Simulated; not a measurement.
# W2BiCuO8, PBE: a self-consistent calculation at fixed positions

Program: an electronic-structure code (development build), plane waves with its own PAW datasets. The cell matches entry 2002544 of the Crystallography Open Database, at 1.039 times its volume per atom.

## Input

Lengths are in Å, energies in eV and positions fractional. Keys for the starting density, mixing and convergence are left out.

```yaml
crystal:
  lattice:
    - [6.151422, 0.0, 0.0]
    - [-2.135295, 5.77864, 0.0]
    - [-0.164551, -2.124793, 4.600127]
  atoms:
    - { symbol: W, position: [0.0449, 0.6198, 0.3987] }
    - { symbol: W, position: [0.3816, 0.5812, 0.8943] }
    - { symbol: Bi, position: [0.7119, 0.0995, 0.6489] }
    - { symbol: Cu, position: [0.2125, 0.1007, 0.1463] }
    - { symbol: O, position: [0.167, 0.794, 0.186] }
    - { symbol: O, position: [0.943, 0.847, 0.621] }
    - { symbol: O, position: [0.796, 0.367, 0.119] }
    - { symbol: O, position: [0.204, 0.392, 0.102] }
    - { symbol: O, position: [0.497, 0.365, 0.647] }
    - { symbol: O, position: [0.66, 0.815, 0.096] }
    - { symbol: O, position: [0.047, 0.411, 0.617] }
    - { symbol: O, position: [0.371, 0.792, 0.685] }
kpoints:
  mp_grid: { grid: [3, 4, 4], shift: [0.0, 0.5, 0.0] }
magnetization:
  spin_polarized: false
scf:
  occupations: { method: fermi_dirac }
  lower_state_search: "off"
hamiltonian:
  pseudopotentials: { kind: paw }
  xc: pbe
basis:
  ecutwfc: 420
```

## Result

- Free energy: -44331.3227 eV per cell, -3694.2769 eV per atom (its zero depends on the PAW datasets)
- Energy extrapolated to zero smearing: -44331.3218 eV per cell
- Valence electrons: 110
- k-points at the start of the run: 24
- Spin: not polarised

Electrons near each atom are the smooth valence density's integral over a sphere (radii in Å: W 1.40, Bi 1.40, Cu 1.40, O 0.95). The spheres may overlap, only waves up to 11 Å⁻¹ are summed, and the values aren't ionic charges.

| Atom | Electrons |
|---|---|
| W 1 | 13.79 |
| W 2 | 13.44 |
| Bi 3 | 12.51 |
| Cu 4 | 18.60 |
| O 5 | 5.82 |
| O 6 | 5.77 |
| O 7 | 5.75 |
| O 8 | 5.77 |
| O 9 | 5.70 |
| O 10 | 5.73 |
| O 11 | 5.75 |
| O 12 | 5.75 |

Long-wave Fourier components of the smooth valence density, as the integral over the cell of the density times exp(-iG·r), in electrons:

| h k l | d, Å | Re | Im |
|---|---|---|---|
| 1 0 0 | 5.665 | 7.86 | -19.9 |
| 0 1 0 | 5.246 | -2.09 | 1.27 |
| 1 -1 0 | 4.918 | -5.33 | 4.31 |
| 0 0 1 | 4.600 | 5.08 | -2.74 |
| 0 1 -1 | 4.525 | 2.69 | 0.70 |
| 1 0 -1 | 3.958 | 5.47 | 2.48 |
| 1 -1 1 | 3.822 | -1.71 | -1.66 |
| 1 1 -1 | 3.305 | 16.6 | -36.9 |
| 1 0 1 | 3.279 | -23.1 | -29.1 |
| 1 1 0 | 3.268 | 1.47 | 4.28 |
| 2 -1 0 | 3.034 | -14.2 | -24.0 |
| 1 -1 -1 | 3.032 | 33.0 | 9.34 |
| 1 -2 1 | 2.929 | 17.5 | -28.1 |
| 0 1 1 | 2.907 | -0.52 | -8.92 |

This state isn't known to be the ground state.
